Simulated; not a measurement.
# As2Ge2, PBE: a self-consistent calculation at fixed positions

Program: an electronic-structure code (development build), plane waves with its own PAW datasets. The cell is strained, with displaced atoms. It was generated, and needn't be a real material.

## Input

Lengths are in Å, energies in eV and positions fractional. Keys for the starting density, mixing and convergence are left out.

```yaml
crystal:
  lattice:
    - [-1.806287, 5.579659, 2.815553]
    - [3.858554, 0.070654, 0.021669]
    - [1.947595, 1.933215, -2.86567]
  atoms:
    - { symbol: As, position: [0.208211, 0.404126, 0.375673] }
    - { symbol: As, position: [0.717205, 0.382511, 0.923481] }
    - { symbol: Ge, position: [0.990217, 0.952248, 0.026751] }
    - { symbol: Ge, position: [0.531016, 0.014193, 0.48949] }
kpoints:
  mp_grid: { grid: [3, 6, 5], shift: [0.5, 0.0, 0.0] }
magnetization:
  spin_polarized: false
scf:
  occupations: { method: methfessel_paxton, width: 0.088 }
  lower_state_search: "off"
hamiltonian:
  pseudopotentials: { kind: paw }
  xc: pbe
basis:
  ecutwfc: 420
```

## Result

- Free energy: -18301.1591 eV per cell, -4575.2898 eV per atom (its zero depends on the PAW datasets)
- Energy extrapolated to zero smearing: -18301.1592 eV per cell
- Valence electrons: 58
- k-points at the start of the run: 46
- Spin: not polarised

Electrons near each atom are the smooth valence density's integral over a sphere (radii in Å: As 1.40, Ge 1.40). The spheres may overlap, only waves up to 11 Å⁻¹ are summed, and the values aren't ionic charges.

| Atom | Electrons |
|---|---|
| As 1 | 13.94 |
| As 2 | 14.28 |
| Ge 3 | 12.87 |
| Ge 4 | 13.00 |

Long-wave Fourier components of the smooth valence density, as its integral over the cell times exp(-iG·r), in electrons:

| h k l | d, Å | Re | Im |
|---|---|---|---|
| 1 0 0 | 6.240 | 0.95 | 3.36 |
| 0 0 1 | 3.423 | 1.82 | -4.99 |
| 0 1 1 | 3.329 | -1.80 | 2.02 |
| 1 -1 0 | 3.256 | -2.08 | -0.46 |
| 0 1 0 | 3.217 | 3.11 | -10.9 |
| 1 -1 -1 | 3.181 | 1.49 | -12.4 |
| 1 0 1 | 3.160 | 4.14 | 10.9 |
| 2 0 0 | 3.120 | 0.55 | -11.8 |
| 1 0 -1 | 2.864 | 25.6 | 17.6 |
| 1 1 1 | 2.741 | 36.6 | -0.89 |
| 2 -1 0 | 2.641 | 35.1 | -7.86 |
| 1 1 0 | 2.579 | 0.25 | 6.11 |
| 2 -1 -1 | 2.510 | 0.93 | 3.30 |
| 2 0 1 | 2.452 | -2.77 | 3.93 |

This state isn't known to be the ground state.
